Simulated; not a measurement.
# CsGdS2, PBE: a self-consistent calculation at fixed positions

Program: an electronic-structure code (development build), plane waves with its own PAW datasets. The cell matches entry 4004081 of the Crystallography Open Database, at 1.034 times its volume per atom.

## Input

Lengths are in Å, energies in eV and positions fractional. Keys for the starting density, mixing and convergence are left out.

```yaml
crystal:
  lattice:
    - [2.08206, 3.606229, 0.0]
    - [-2.08206, 3.606229, 0.0]
    - [-2.08206, 1.202073, 8.104845]
  atoms:
    - { symbol: Cs, position: [0.0, 0.0, 0.0] }
    - { symbol: Gd, position: [0.5, 0.0, 0.5] }
    - { symbol: S, position: [0.2336, 0.5328, 0.7008] }
    - { symbol: S, position: [0.7664, 0.4672, 0.2992] }
kpoints:
  mp_grid: { grid: [5, 5, 3], shift: [0.0, 0.5, 0.0] }
magnetization:
  spin_polarized: false
scf:
  occupations: { method: fermi_dirac }
  lower_state_search: "off"
hamiltonian:
  pseudopotentials: { kind: paw }
  xc: pbe
basis:
  ecutwfc: 420
```

## Result

- Free energy: -16806.8323 eV per cell, -4201.7081 eV per atom (its zero depends on the PAW datasets)
- Energy extrapolated to zero smearing: -16806.4040 eV per cell
- Valence electrons: 39
- k-points at the start of the run: 24
- Spin: not polarised

Electrons near each atom are the smooth valence density's integral over a sphere (radii in Å: Cs 1.40, Gd 1.40, S 1.32). The spheres may overlap, only waves up to 11 Å⁻¹ are summed, and the values aren't ionic charges.

| Atom | Electrons |
|---|---|
| Cs 1 | 6.71 |
| Gd 2 | 15.69 |
| S 3 | 5.29 |
| S 4 | 5.29 |

Long-wave Fourier components of the smooth valence density, as its integral over the cell times exp(-iG·r), in electrons:

| h k l | d, Å | Re | Im |
|---|---|---|---|
| 0 0 1 | 8.105 | -12.2 | 0.00 |
| 0 0 2 | 4.052 | 11.1 | 0.00 |
| 0 1 1 | 3.567 | -7.12 | 0.00 |
| 1 0 0 | 3.567 | -7.12 | 0.00 |
| 1 1 0 | 3.567 | -7.12 | 0.00 |
| 0 1 0 | 3.457 | 9.02 | 0.00 |
| 1 0 -1 | 3.457 | 9.02 | 0.00 |
| 1 1 1 | 3.457 | 9.02 | 0.00 |
| 0 1 2 | 3.102 | 19.2 | 0.00 |
| 1 0 1 | 3.102 | 19.2 | 0.00 |
| 1 1 -1 | 3.102 | 19.2 | 0.00 |
| 0 1 -1 | 2.897 | -4.94 | 0.00 |
| 1 0 -2 | 2.897 | -4.94 | 0.00 |
| 1 1 2 | 2.897 | -4.94 | 0.00 |

This state isn't known to be the ground state.
